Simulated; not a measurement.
# Ir2V2, a composed functional: a self-consistent calculation at fixed positions

Program: an electronic-structure code (development build), plane waves with its own PAW datasets. The cell is strained, with displaced atoms. It was generated, and needn't be a real material.

## Input

Lengths are in Å, energies in eV and positions fractional. Keys for the starting density, mixing and convergence are left out.

```yaml
crystal:
  lattice:
    - [2.740706, 3.33603, -0.153784]
    - [2.74401, -3.338862, 0.019837]
    - [0.064672, 0.071854, -2.799133]
  atoms:
    - { symbol: Ir, position: [0.213719, 0.785253, 0.508332] }
    - { symbol: Ir, position: [0.77114, 0.206047, 0.504301] }
    - { symbol: V, position: [0.28358, 0.2609, 0.009907] }
    - { symbol: V, position: [0.715752, 0.721063, 0.992774] }
kpoints:
  mp_grid: { grid: [4, 4, 6], shift: [0.5, 0.0, 0.5] }
magnetization:
  spin_polarized: false
scf:
  occupations: { method: fermi_dirac }
  lower_state_search: "off"
hamiltonian:
  pseudopotentials: { kind: paw }
  xc: { exchange: { rpbe: 0.84, slater: 0.16 }, correlation: vwn5 }
basis:
  ecutwfc: 420
```

## Result

- Free energy: -29815.8303 eV per cell, -7453.9576 eV per atom (its zero depends on the PAW datasets)
- Energy extrapolated to zero smearing: -29815.7746 eV per cell
- Valence electrons: 60
- k-points at the start of the run: 48
- Spin: not polarised

Electrons near each atom are the smooth valence density's integral over a sphere (radii in Å: Ir 1.40, V 1.40). The spheres may overlap, only waves up to 11 Å⁻¹ are summed, and the values aren't ionic charges.

| Atom | Electrons |
|---|---|
| Ir 1 | 16.47 |
| Ir 2 | 16.46 |
| V 3 | 12.94 |
| V 4 | 12.93 |

Long-wave Fourier components of the smooth valence density, as its integral over the cell times exp(-iG·r), in electrons:

| h k l | d, Å | Re | Im |
|---|---|---|---|
| 0 1 0 | 4.240 | 3.77 | 0.03 |
| 1 0 0 | 4.228 | 0.25 | 0.21 |
| 1 -1 0 | 3.334 | -1.95 | -1.40 |
| 0 0 1 | 2.794 | -2.63 | 0.61 |
| 1 1 0 | 2.740 | 3.39 | 0.50 |
| 1 0 1 | 2.409 | -6.27 | 0.00 |
| 0 1 1 | 2.337 | -6.23 | -0.07 |
| 0 1 -1 | 2.329 | -4.38 | -0.29 |
| 1 0 -1 | 2.260 | -4.73 | -0.26 |
| 1 -1 1 | 2.198 | 24.9 | -1.03 |
| 0 2 0 | 2.120 | -22.7 | -1.93 |
| 2 0 0 | 2.114 | -22.7 | -1.16 |
| 1 -1 -1 | 2.089 | 23.1 | 0.11 |
| 1 -2 0 | 2.062 | -7.96 | 0.09 |

This state isn't known to be the ground state.
